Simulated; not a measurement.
# SbCu2MgO12, a composed functional: a self-consistent calculation at fixed positions

Program: an electronic-structure code (development build), plane waves with its own PAW datasets. The cell is a known structure type with other elements put in, then strained and with its atoms displaced. It was generated, and needn't be a real material.

## Input

Lengths are in Å, energies in eV and positions fractional. Keys for the starting density, mixing and convergence are left out.

```yaml
crystal:
  lattice:
    - [2.610759, 4.552425, 0.053486]
    - [-2.67208, 4.587829, 0.048206]
    - [0.009654, 0.10734, 9.671366]
  atoms:
    - { symbol: Sb, position: [0.998419, 0.990998, 0.998727] }
    - { symbol: Cu, position: [0.332502, 0.333446, 0.000697] }
    - { symbol: Cu, position: [0.666629, 0.666069, 0.003446] }
    - { symbol: Mg, position: [0.005213, 0.000268, 0.498959] }
    - { symbol: O, position: [0.296009, 0.69804, 0.101119] }
    - { symbol: O, position: [0.003309, 0.300197, 0.102234] }
    - { symbol: O, position: [0.693939, 0.998011, 0.105525] }
    - { symbol: O, position: [0.994424, 0.699022, 0.898274] }
    - { symbol: O, position: [0.697084, 0.309436, 0.889048] }
    - { symbol: O, position: [0.304974, 0.003191, 0.89355] }
    - { symbol: O, position: [0.307959, 0.691838, 0.374488] }
    - { symbol: O, position: [0.005806, 0.30996, 0.378073] }
    - { symbol: O, position: [0.701852, 0.999966, 0.378666] }
    - { symbol: O, position: [0.00502, 0.69156, 0.620227] }
    - { symbol: O, position: [0.698499, 0.30457, 0.624245] }
    - { symbol: O, position: [0.306694, 0.999375, 0.62648] }
kpoints:
  mp_grid: { grid: [4, 4, 2], shift: [0.5, 0.5, 0.5] }
magnetization:
  spin_polarized: false
scf:
  occupations: { method: cold, width: 0.2423 }
  lower_state_search: "off"
hamiltonian:
  pseudopotentials: { kind: paw }
  xc: { exchange: b88, correlation: pbe }
basis:
  ecutwfc: 420
```

## Result

- Free energy: -28482.3107 eV per cell, -1780.1444 eV per atom (its zero depends on the PAW datasets)
- Energy extrapolated to zero smearing: -28482.2870 eV per cell
- Valence electrons: 135
- k-points at the start of the run: 16
- Spin: not polarised

Electrons near each atom are the smooth valence density's integral over a sphere (radii in Å: Sb 1.40, Cu 1.40, Mg 1.40, O 0.95). The spheres may overlap, only waves up to 11 Å⁻¹ are summed, and the values aren't ionic charges.

| Atom | Electrons |
|---|---|
| Sb 1 | 14.90 |
| Cu 2 | 18.60 |
| Cu 3 | 18.61 |
| Mg 4 | 10.04 |
| O 5 | 5.66 |
| O 6 | 5.59 |
| O 7 | 5.63 |
| O 8 | 5.66 |
| O 9 | 5.55 |
| O 10 | 5.58 |
| O 11 | 5.15 |
| O 12 | 5.15 |
| O 13 | 5.15 |
| O 14 | 5.15 |
| O 15 | 5.15 |
| O 16 | 5.14 |

Long-wave Fourier components of the smooth valence density, as its integral over the cell times exp(-iG·r), in electrons:

| h k l | d, Å | Re | Im |
|---|---|---|---|
| 0 0 1 | 9.670 | 43.7 | -0.08 |
| 0 0 2 | 4.835 | 61.9 | -0.41 |
| 0 1 0 | 4.600 | 9.55 | 0.66 |
| 1 1 0 | 4.569 | 9.35 | 0.51 |
| 1 0 0 | 4.547 | 10.2 | -0.40 |
| 0 1 1 | 4.169 | -12.1 | 1.09 |
| 1 1 1 | 4.167 | -12.7 | 1.14 |
| 0 1 -1 | 4.139 | -13.4 | 0.56 |
| 1 0 1 | 4.135 | -12.9 | 0.08 |
| 1 1 -1 | 4.096 | -13.6 | 0.25 |
| 1 0 -1 | 4.094 | -12.8 | 0.21 |
| 1 1 2 | 3.358 | 2.01 | 1.34 |
| 0 1 2 | 3.348 | 3.06 | 1.32 |
| 1 0 2 | 3.334 | 3.78 | 0.16 |

This state isn't known to be the ground state.
